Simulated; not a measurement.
# Sb2Cd2Br2S4, a composed functional: a self-consistent calculation at fixed positions

Program: an electronic-structure code (development build), plane waves with its own PAW datasets. The cell is a known structure type with other elements put in, at an estimated volume, with no exact symmetry. It was generated, and needn't be a real material.

## Input

Lengths are in Å, energies in eV and positions fractional. Keys for the starting density, mixing and convergence are left out.

```yaml
crystal:
  lattice:
    - [0.02158465, 4.02510031, -0.02167731]
    - [6.57860017, -1.97703031, 0.00404983]
    - [0.20077016, 0.05429248, -9.82943695]
  atoms:
    - { symbol: Sb, position: [0.30079, 0.572784, 0.305622] }
    - { symbol: Sb, position: [0.708084, 0.433664, 0.691545] }
    - { symbol: Cd, position: [0.995839, 0.999164, 0.006516] }
    - { symbol: Cd, position: [0.016741, 0.015934, 0.503217] }
    - { symbol: Br, position: [0.37878, 0.738872, 0.926954] }
    - { symbol: Br, position: [0.633478, 0.27331, 0.07686] }
    - { symbol: S, position: [0.360367, 0.690399, 0.556309] }
    - { symbol: S, position: [0.637463, 0.296334, 0.457682] }
    - { symbol: S, position: [0.909012, 0.823416, 0.26143] }
    - { symbol: S, position: [0.090253, 0.168062, 0.737123] }
kpoints:
  mp_grid: { grid: [5, 3, 2], shift: [0.0, 0.0, 0.0] }
magnetization:
  spin_polarized: false
scf:
  occupations: { method: fermi_dirac }
  lower_state_search: "off"
hamiltonian:
  pseudopotentials: { kind: paw }
  xc: { exchange: rpw86, correlation: vwn5 }
basis:
  ecutwfc: 420
```

## Result

- Free energy: -39354.9426 eV per cell, -3935.4943 eV per atom (its zero depends on the PAW datasets)
- Energy extrapolated to zero smearing: -39354.9424 eV per cell
- Valence electrons: 108
- k-points at the start of the run: 16
- Spin: not polarised

Electrons near each atom are the smooth valence density's integral over a sphere (radii in Å: Sb 1.40, Cd 1.40, Br 1.40, S 1.32). The spheres may overlap, only waves up to 11 Å⁻¹ are summed, and the values aren't ionic charges.

| Atom | Electrons |
|---|---|
| Sb 1 | 12.86 |
| Sb 2 | 12.89 |
| Cd 3 | 18.58 |
| Cd 4 | 18.62 |
| Br 5 | 6.10 |
| Br 6 | 6.09 |
| S 7 | 5.30 |
| S 8 | 5.37 |
| S 9 | 5.33 |
| S 10 | 5.34 |

Long-wave Fourier components of the smooth valence density, as the integral over the cell of the density times exp(-iG·r), in electrons:

| h k l | d, Å | Re | Im |
|---|---|---|---|
| 0 0 1 | 9.829 | -9.75 | -0.12 |
| 0 1 0 | 6.588 | 12.7 | -1.23 |
| 0 1 1 | 5.527 | 19.9 | 1.84 |
| 0 1 -1 | 5.419 | -1.03 | 2.41 |
| 0 0 2 | 4.914 | 20.4 | -3.25 |
| 0 1 2 | 3.980 | 29.8 | -3.18 |
| 0 1 -2 | 3.899 | 48.7 | -1.23 |
| 1 0 0 | 3.861 | 20.4 | -0.83 |
| 1 -1 0 | 3.838 | 25.1 | 0.23 |
| 1 0 1 | 3.614 | -9.02 | 1.88 |
| 1 -1 1 | 3.580 | 10.2 | 0.14 |
| 1 0 -1 | 3.573 | 11.2 | 1.86 |
| 1 -1 -1 | 3.570 | -11.2 | 0.92 |
| 0 2 0 | 3.294 | 25.4 | -3.25 |

This state isn't known to be the ground state.
